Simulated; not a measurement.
# Pt4Zr4Ge4, PBE: a self-consistent calculation at fixed positions

Program: an electronic-structure code (development build), plane waves with its own PAW datasets. The cell matches entry 8103046 of the Crystallography Open Database, at 0.973 times its volume per atom.

## Input

Lengths are in Å, energies in eV and positions fractional. Keys for the starting density, mixing and convergence are left out.

```yaml
crystal:
  lattice:
    - [6.596781, 0.0, 0.0]
    - [0.0, 3.93859, 0.0]
    - [0.0, 0.0, 7.59421]
  atoms:
    - { symbol: Pt, position: [0.14473, 0.25, 0.06331] }
    - { symbol: Pt, position: [0.35527, 0.75, 0.56331] }
    - { symbol: Pt, position: [0.64473, 0.25, 0.43669] }
    - { symbol: Pt, position: [0.85527, 0.75, 0.93669] }
    - { symbol: Zr, position: [0.02709, 0.25, 0.68275] }
    - { symbol: Zr, position: [0.47291, 0.75, 0.18275] }
    - { symbol: Zr, position: [0.52709, 0.25, 0.81725] }
    - { symbol: Zr, position: [0.97291, 0.75, 0.31725] }
    - { symbol: Ge, position: [0.25502, 0.25, 0.3786] }
    - { symbol: Ge, position: [0.24498, 0.75, 0.8786] }
    - { symbol: Ge, position: [0.75502, 0.25, 0.1214] }
    - { symbol: Ge, position: [0.74498, 0.75, 0.6214] }
kpoints:
  mp_grid: { grid: [3, 5, 3], shift: [0.5, 0.5, 0.5] }
magnetization:
  spin_polarized: false
scf:
  occupations: { method: fermi_dirac, width: 0.0391 }
  lower_state_search: "off"
hamiltonian:
  pseudopotentials: { kind: paw }
  xc: pbe
basis:
  ecutwfc: 420
```

## Result

- Free energy: -84018.9122 eV per cell, -7001.5760 eV per atom (its zero depends on the PAW datasets)
- Energy extrapolated to zero smearing: -84018.9118 eV per cell
- Valence electrons: 176
- k-points at the start of the run: 12
- Spin: not polarised

Electrons near each atom are the smooth valence density's integral over a sphere (radii in Å: Pt 1.40, Zr 1.40, Ge 1.40). The spheres may overlap, only waves up to 11 Å⁻¹ are summed, and the values aren't ionic charges.

| Atom | Electrons |
|---|---|
| Pt 1 | 17.29 |
| Pt 2 | 17.29 |
| Pt 3 | 17.29 |
| Pt 4 | 17.29 |
| Zr 5 | 10.09 |
| Zr 6 | 10.09 |
| Zr 7 | 10.09 |
| Zr 8 | 10.09 |
| Ge 9 | 13.58 |
| Ge 10 | 13.58 |
| Ge 11 | 13.58 |
| Ge 12 | 13.58 |

Long-wave Fourier components of the smooth valence density, as its integral over the cell times exp(-iG·r), in electrons:

| h k l | d, Å | Re | Im |
|---|---|---|---|
| 1 0 1 | 4.980 | 20.0 | 0.00 |
| 1 0 -1 | 4.980 | 20.0 | 0.00 |
| 0 0 2 | 3.797 | 18.5 | 0.00 |
| 0 1 1 | 3.496 | -22.8 | 0.00 |
| 0 1 -1 | 3.496 | 22.8 | 0.00 |
| 2 0 0 | 3.298 | -27.5 | 0.00 |
| 1 0 2 | 3.291 | 10.9 | 0.00 |
| 1 0 -2 | 3.291 | -10.9 | 0.00 |
| 1 1 1 | 3.089 | -2.32 | 0.00 |
| 1 1 -1 | 3.089 | -2.32 | 0.00 |
| 1 -1 1 | 3.089 | 2.32 | 0.00 |
| 1 -1 -1 | 3.089 | 2.32 | 0.00 |
| 2 0 1 | 3.025 | -7.54 | 0.00 |
| 2 0 -1 | 3.025 | 7.54 | 0.00 |

This state isn't known to be the ground state.
